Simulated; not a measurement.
# Zr3GeO7, a composed functional: a self-consistent calculation at fixed positions

Program: an electronic-structure code (development build), plane waves with its own PAW datasets. The cell is a crystal's, with a point defect. It was generated, and needn't be a real material.

## Input

Lengths are in Å, energies in eV and positions fractional. Keys for the starting density, mixing and convergence are left out.

```yaml
crystal:
  lattice:
    - [0.018193, 5.172169, -0.018015]
    - [5.135837, 0.018193, -0.016357]
    - [2.594095, 2.613991, -5.424193]
  atoms:
    - { symbol: Zr, position: [0.510445, 0.501126, 0.993109] }
    - { symbol: Zr, position: [0.752986, 0.248662, 0.501477] }
    - { symbol: Zr, position: [0.250172, 0.75755, 0.497244] }
    - { symbol: Ge, position: [0.004817, 0.993568, 0.003859] }
    - { symbol: O, position: [0.53878, 0.541296, 0.329194] }
    - { symbol: O, position: [0.452501, 0.854579, 0.689828] }
    - { symbol: O, position: [0.140637, 0.141385, 0.315638] }
    - { symbol: O, position: [0.850664, 0.461217, 0.69252] }
    - { symbol: O, position: [0.305202, 0.309647, 0.816624] }
    - { symbol: O, position: [0.87678, 0.872924, 0.811418] }
    - { symbol: O, position: [0.122068, 0.688203, 0.187504] }
kpoints:
  mp_grid: { grid: [4, 4, 4], shift: [0.5, 0.5, 0.0] }
magnetization:
  spin_polarized: false
scf:
  occupations: { method: cold, width: 0.0474 }
  lower_state_search: "off"
hamiltonian:
  pseudopotentials: { kind: paw }
  xc: { exchange: { rpw86: 0.41, b88: 0.59 }, correlation: pbe }
basis:
  ecutwfc: 420
```

## Result

- Free energy: -20945.6358 eV per cell, -1904.1487 eV per atom (its zero depends on the PAW datasets)
- Energy extrapolated to zero smearing: -20945.6358 eV per cell
- Valence electrons: 92
- k-points at the start of the run: 32
- Spin: not polarised

Electrons near each atom are the smooth valence density's integral over a sphere (radii in Å: Zr 1.40, Ge 1.40, O 0.95). The spheres may overlap, only waves up to 11 Å⁻¹ are summed, and the values aren't ionic charges.

| Atom | Electrons |
|---|---|
| Zr 1 | 9.87 |
| Zr 2 | 10.05 |
| Zr 3 | 10.10 |
| Ge 4 | 13.55 |
| O 5 | 5.74 |
| O 6 | 5.74 |
| O 7 | 5.76 |
| O 8 | 5.75 |
| O 9 | 5.70 |
| O 10 | 5.69 |
| O 11 | 5.72 |

Long-wave Fourier components of the smooth valence density, as its integral over the cell times exp(-iG·r), in electrons:

| h k l | d, Å | Re | Im |
|---|---|---|---|
| 0 0 1 | 5.407 | 0.49 | 5.50 |
| 1 0 1 | 4.678 | -0.69 | -4.43 |
| 1 0 0 | 4.653 | 5.47 | -4.84 |
| 0 1 1 | 4.650 | 4.80 | 4.18 |
| 0 1 0 | 4.628 | -0.36 | 4.49 |
| 1 1 1 | 3.657 | 1.07 | 0.00 |
| 1 -1 0 | 3.631 | 11.0 | -3.30 |
| 1 1 2 | 3.042 | 26.4 | 2.80 |
| 1 1 0 | 3.016 | 25.1 | -3.92 |
| 1 -1 1 | 3.015 | 26.3 | -4.08 |
| 1 -1 -1 | 3.014 | 28.8 | 1.33 |
| 1 0 2 | 2.967 | 4.12 | 0.31 |
| 0 1 2 | 2.959 | 12.7 | -1.61 |
| 1 0 -1 | 2.948 | 13.5 | 0.82 |

This state isn't known to be the ground state.
